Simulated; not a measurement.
# PbGe4O9Br4Rb2I2Pd, r2SCAN: a self-consistent calculation at fixed positions

Program: an electronic-structure code (development build), plane waves with its own PAW datasets. The cell is a stack of two films. It was generated, and needn't be a real material.

## Input

Lengths are in Å, energies in eV and positions fractional. Keys for the starting density, mixing and convergence are left out.

```yaml
crystal:
  lattice:
    - [7.111345, 0.059828, -0.022802]
    - [2.85983, 6.411804, 0.014323]
    - [-0.035869, 0.03985, 11.265554]
  atoms:
    - { symbol: Pb, position: [0.290028, 0.165985, 0.052467] }
    - { symbol: Ge, position: [0.745072, 0.386093, 0.159918] }
    - { symbol: O, position: [0.097258, 0.576424, 0.002677] }
    - { symbol: O, position: [0.208676, 0.867221, 0.149753] }
    - { symbol: Ge, position: [0.017124, 0.919713, 0.270581] }
    - { symbol: Ge, position: [0.067213, 0.44422, 0.327813] }
    - { symbol: O, position: [0.980122, 0.706498, 0.301641] }
    - { symbol: Ge, position: [0.289381, 0.657889, 0.051085] }
    - { symbol: O, position: [0.47762, 0.413216, 0.102081] }
    - { symbol: O, position: [0.636416, 0.499093, 0.288709] }
    - { symbol: O, position: [0.042188, 0.315965, 0.202672] }
    - { symbol: O, position: [0.897074, 0.260051, 0.024764] }
    - { symbol: O, position: [0.792885, 0.156211, 0.220755] }
    - { symbol: O, position: [0.687043, 0.62624, 0.103864] }
    - { symbol: Br, position: [0.391046, 0.442218, 0.542249] }
    - { symbol: Br, position: [0.971213, 0.866486, 0.54589] }
    - { symbol: Br, position: [0.794441, 0.684105, 0.807974] }
    - { symbol: Br, position: [0.189097, 0.275534, 0.782001] }
    - { symbol: Rb, position: [0.713145, 0.194436, 0.832026] }
    - { symbol: Rb, position: [0.440358, 0.941143, 0.501271] }
    - { symbol: I, position: [0.261432, 0.751463, 0.880731] }
    - { symbol: I, position: [0.897568, 0.374422, 0.46386] }
    - { symbol: Pd, position: [0.090426, 0.562721, 0.661753] }
kpoints:
  mp_grid: { grid: [3, 3, 2], shift: [0.0, 0.5, 0.0] }
magnetization:
  spin_polarized: false
scf:
  occupations: { method: gaussian, width: 0.08 }
  lower_state_search: "off"
hamiltonian:
  pseudopotentials: { kind: paw }
  xc: r2scan
basis:
  ecutwfc: 500
```

## Result

- Free energy: -74006.9984 eV per cell, -3217.6956 eV per atom (its zero depends on the PAW datasets)
- Energy extrapolated to zero smearing: -74006.9760 eV per cell
- Valence electrons: 222
- k-points at the start of the run: 10
- Spin: not polarised

Electrons near each atom are the smooth valence density's integral over a sphere (radii in Å: Pb 1.40, Ge 1.40, O 0.95, Br 1.40, Rb 1.40, I 1.40, Pd 1.40). The spheres may overlap, only waves up to 11 Å⁻¹ are summed, and the values aren't ionic charges.

| Atom | Electrons |
|---|---|
| Pb 1 | 11.76 |
| Ge 2 | 16.09 |
| O 3 | 5.62 |
| O 4 | 5.79 |
| Ge 5 | 14.08 |
| Ge 6 | 14.48 |
| O 7 | 5.94 |
| Ge 8 | 15.17 |
| O 9 | 5.77 |
| O 10 | 5.65 |
| O 11 | 5.78 |
| O 12 | 5.55 |
| O 13 | 5.85 |
| O 14 | 5.60 |
| Br 15 | 6.15 |
| Br 16 | 6.23 |
| Br 17 | 6.06 |
| Br 18 | 6.26 |
| Rb 19 | 7.47 |
| Rb 20 | 7.44 |
| I 21 | 15.51 |
| I 22 | 15.34 |
| Pd 23 | 17.57 |

Long-wave Fourier components of the smooth valence density, as its integral over the cell times exp(-iG·r), in electrons:

| h k l | d, Å | Re | Im |
|---|---|---|---|
| 0 0 1 | 11.265 | 22.5 | -35.1 |
| 1 0 0 | 6.470 | 50.3 | -21.7 |
| 0 1 0 | 6.387 | -48.9 | -0.19 |
| 1 1 0 | 5.943 | 17.9 | -3.94 |
| 0 0 2 | 5.633 | -1.51 | -16.8 |
| 1 0 -1 | 5.632 | -39.6 | -3.19 |
| 1 0 1 | 5.589 | -2.48 | -32.4 |
| 0 1 1 | 5.574 | -14.7 | 8.76 |
| 0 1 -1 | 5.539 | 19.7 | -0.98 |
| 1 1 -1 | 5.259 | 54.3 | 12.0 |
| 1 1 1 | 5.253 | 6.23 | -23.5 |
| 1 0 -2 | 4.267 | -19.4 | -28.9 |
| 0 1 2 | 4.240 | -9.04 | 11.1 |
| 1 0 2 | 4.230 | -27.3 | -9.35 |

This state isn't known to be the ground state.
